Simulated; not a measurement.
# SrCH3O, a composed functional: a self-consistent calculation at fixed positions

Program: an electronic-structure code (development build), plane waves with its own PAW datasets. The system is an isolated atom, molecule or cluster in a periodic box.

## Input

Lengths are in Å, energies in eV and positions fractional. Keys for the starting density, mixing and convergence are left out.

```yaml
crystal:
  lattice:
    - [16.391587, 0.0, 0.0]
    - [0.0, 16.391587, 0.0]
    - [0.0, 0.0, 16.391587]
  atoms:
    - { symbol: Sr, position: [0.5, 0.5, 0.5] }
    - { symbol: C, position: [0.5, 0.5, 0.652118241] }
    - { symbol: H, position: [0.5, 0.562772396, 0.674062425] }
    - { symbol: H, position: [0.445637511, 0.468613802, 0.674062425] }
    - { symbol: H, position: [0.554362489, 0.468613802, 0.674062425] }
    - { symbol: O, position: [0.5, 0.5, 0.367044967] }
kpoints:
  mp_grid: { grid: [1, 1, 1], shift: [0.0, 0.0, 0.0] }
magnetization:
  spin_polarized: true
scf:
  occupations: { method: fermi_dirac, width: 0.0546 }
hamiltonian:
  pseudopotentials: { kind: paw }
  xc: { exchange: r2scan, correlation: pbesol }
basis:
  ecutwfc: 500
```

## Result

- Free energy: -4430.1266 eV per cell, -738.3544 eV per atom (its zero depends on the PAW datasets)
- Energy extrapolated to zero smearing: -4430.1266 eV per cell
- Valence electrons: 23
- k-points at the start of the run: 1
- Spin: collinear
- Total spin moment of the cell: about 1.0 μB

Electrons near each atom are the smooth valence density's integral over a sphere (radii in Å: Sr 1.40, C 1.06, H 0.66, O 0.95). The spheres may overlap, only waves up to 11 Å⁻¹ are summed, and the values aren't ionic charges. The spin moments are the program's own, from other spheres that don't overlap.

| Atom | Electrons | Spin moment, μB |
|---|---|---|
| Sr 1 | 8.12 | 0.03 |
| C 2 | 4.41 | 0.04 |
| H 3 | 0.88 | 0.00 |
| H 4 | 0.88 | 0.00 |
| H 5 | 0.88 | 0.00 |
| O 6 | 5.43 | 0.75 |

Long-wave Fourier components of the smooth valence density, as its integral over the cell times exp(-iG·r), in electrons:

| h k l | d, Å | Re | Im |
|---|---|---|---|
| 0 0 1 | 16.392 | -17.0 | 1.23 |
| 0 1 0 | 16.392 | -22.5 | -0.01 |
| 1 0 0 | 16.392 | -22.5 | 0.00 |
| 0 1 1 | 11.591 | 16.6 | -1.10 |
| 0 1 -1 | 11.591 | 16.6 | 1.11 |
| 1 0 1 | 11.591 | 16.6 | -1.10 |
| 1 0 -1 | 11.591 | 16.6 | 1.10 |
| 1 1 0 | 11.591 | 22.0 | -0.01 |
| 1 -1 0 | 11.591 | 22.0 | 0.01 |
| 1 1 1 | 9.464 | -16.2 | 0.99 |
| 1 1 -1 | 9.464 | -16.2 | -0.98 |
| 1 -1 1 | 9.464 | -16.2 | 0.98 |
| 1 -1 -1 | 9.464 | -16.2 | -0.99 |
| 0 0 2 | 8.196 | 4.43 | 0.19 |

This state isn't known to be the ground state.
